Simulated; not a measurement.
# CeH2, B3LYP: a self-consistent calculation at fixed positions

Program: an electronic-structure code (development build), plane waves with its own PAW datasets. The system is an isolated atom, molecule or cluster in a periodic box.

## Input

Lengths are in Å, energies in eV and positions fractional. Keys for the starting density, mixing and convergence are left out.

```yaml
crystal:
  lattice:
    - [12.562874, 0.0, 0.0]
    - [0.0, 12.562874, 0.0]
    - [0.0, 0.0, 12.562874]
  atoms:
    - { symbol: Ce, position: [0.5, 0.5, 0.5], spin: 1 }
    - { symbol: H, position: [0.5, 0.5, 0.691650274] }
    - { symbol: H, position: [0.5, 0.5, 0.308349726] }
kpoints:
  mp_grid: { grid: [1, 1, 1], shift: [0, 0, 0] }
magnetization:
  spin_polarized: true
scf:
  occupations: { method: fermi_dirac }
hamiltonian:
  pseudopotentials: { kind: paw }
  xc: b3lyp
basis:
  ecutwfc: 420
```

## Result

- Free energy: -6619.0742 eV per cell, -2206.3581 eV per atom (its zero depends on the PAW datasets)
- Energy extrapolated to zero smearing: -6619.0739 eV per cell
- Valence electrons: 14
- k-points at the start of the run: 1
- Spin: collinear
- Total spin moment of the cell: about 2.0 μB

Electrons near each atom are the smooth valence density's integral over a sphere (radii in Å: Ce 1.40, H 0.66). The spheres may overlap, only waves up to 11 Å⁻¹ are summed, and the values aren't ionic charges. The spin moments are the program's own, from other spheres that don't overlap.

| Atom | Electrons | Spin moment, μB |
|---|---|---|
| Ce 1 | 9.13 | 1.22 |
| H 2 | 0.60 | -0.03 |
| H 3 | 0.60 | -0.01 |

Long-wave Fourier components of the smooth valence density, as its integral over the cell times exp(-iG·r), in electrons:

| h k l | d, Å | Re | Im |
|---|---|---|---|
| 0 0 1 | 12.563 | -11.4 | 0.03 |
| 0 1 0 | 12.563 | -13.2 | 0.00 |
| 1 0 0 | 12.563 | -13.3 | 0.00 |
| 0 1 1 | 8.883 | 10.8 | -0.03 |
| 0 1 -1 | 8.883 | 10.8 | 0.03 |
| 1 0 1 | 8.883 | 10.8 | -0.02 |
| 1 0 -1 | 8.883 | 10.8 | 0.02 |
| 1 1 0 | 8.883 | 12.6 | 0.00 |
| 1 -1 0 | 8.883 | 12.6 | 0.00 |
| 1 1 1 | 7.253 | -10.3 | 0.01 |
| 1 1 -1 | 7.253 | -10.3 | -0.01 |
| 1 -1 1 | 7.253 | -10.3 | 0.01 |
| 1 -1 -1 | 7.253 | -10.3 | -0.01 |
| 0 0 2 | 6.281 | 6.87 | -0.05 |

This state isn't known to be the ground state.
